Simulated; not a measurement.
# SrZn, PBE: a self-consistent calculation at fixed positions

Program: an electronic-structure code (development build), plane waves with its own PAW datasets. The cell is a known structure type with other elements put in, then strained and with its atoms displaced. It was generated, and needn't be a real material.

## Input

Lengths are in Å, energies in eV and positions fractional. Keys for the starting density, mixing and convergence are left out.

```yaml
crystal:
  lattice:
    - [3.769292, -0.003839, 0.030375]
    - [-0.003839, 3.773633, 0.017506]
    - [0.030375, 0.017506, 3.793856]
  atoms:
    - { symbol: Sr, position: [0.565295, 0.556407, 0.624706] }
    - { symbol: Zn, position: [0.976837, 0.928092, 0.036468] }
kpoints:
  mp_grid: { grid: [5, 5, 5], shift: [0.0, 0.5, 0.0] }
magnetization:
  spin_polarized: false
scf:
  occupations: { method: fermi_dirac }
  lower_state_search: "off"
hamiltonian:
  pseudopotentials: { kind: paw }
  xc: pbe
basis:
  ecutwfc: 420
```

## Result

- Free energy: -6862.9103 eV per cell, -3431.4552 eV per atom (its zero depends on the PAW datasets)
- Energy extrapolated to zero smearing: -6862.8908 eV per cell
- Valence electrons: 22
- k-points at the start of the run: 63
- Spin: not polarised

Electrons near each atom are the smooth valence density's integral over a sphere (radii in Å: Sr 1.40, Zn 1.40). The spheres may overlap, only waves up to 11 Å⁻¹ are summed, and the values aren't ionic charges.

| Atom | Electrons |
|---|---|
| Sr 1 | 8.16 |
| Zn 2 | 11.19 |

Long-wave Fourier components of the smooth valence density, as its integral over the cell times exp(-iG·r), in electrons:

| h k l | d, Å | Re | Im |
|---|---|---|---|
| 0 0 1 | 3.793 | 5.10 | 1.99 |
| 0 1 0 | 3.773 | 3.04 | 6.17 |
| 1 0 0 | 3.769 | 4.02 | 3.71 |
| 1 0 1 | 2.695 | 9.33 | -4.34 |
| 0 1 1 | 2.688 | 9.35 | -1.84 |
| 1 -1 0 | 2.670 | 11.4 | -2.59 |
| 1 1 0 | 2.664 | 9.30 | 1.71 |
| 0 1 -1 | 2.663 | 9.67 | 6.57 |
| 1 0 -1 | 2.652 | 10.9 | 4.29 |
| 1 1 1 | 2.199 | 6.23 | 5.45 |
| 1 -1 1 | 2.188 | 3.90 | -1.29 |
| 1 -1 -1 | 2.178 | 4.58 | -2.45 |
| 1 1 -1 | 2.162 | 1.70 | 4.89 |
| 0 0 2 | 1.897 | 5.48 | -4.67 |

This state isn't known to be the ground state.
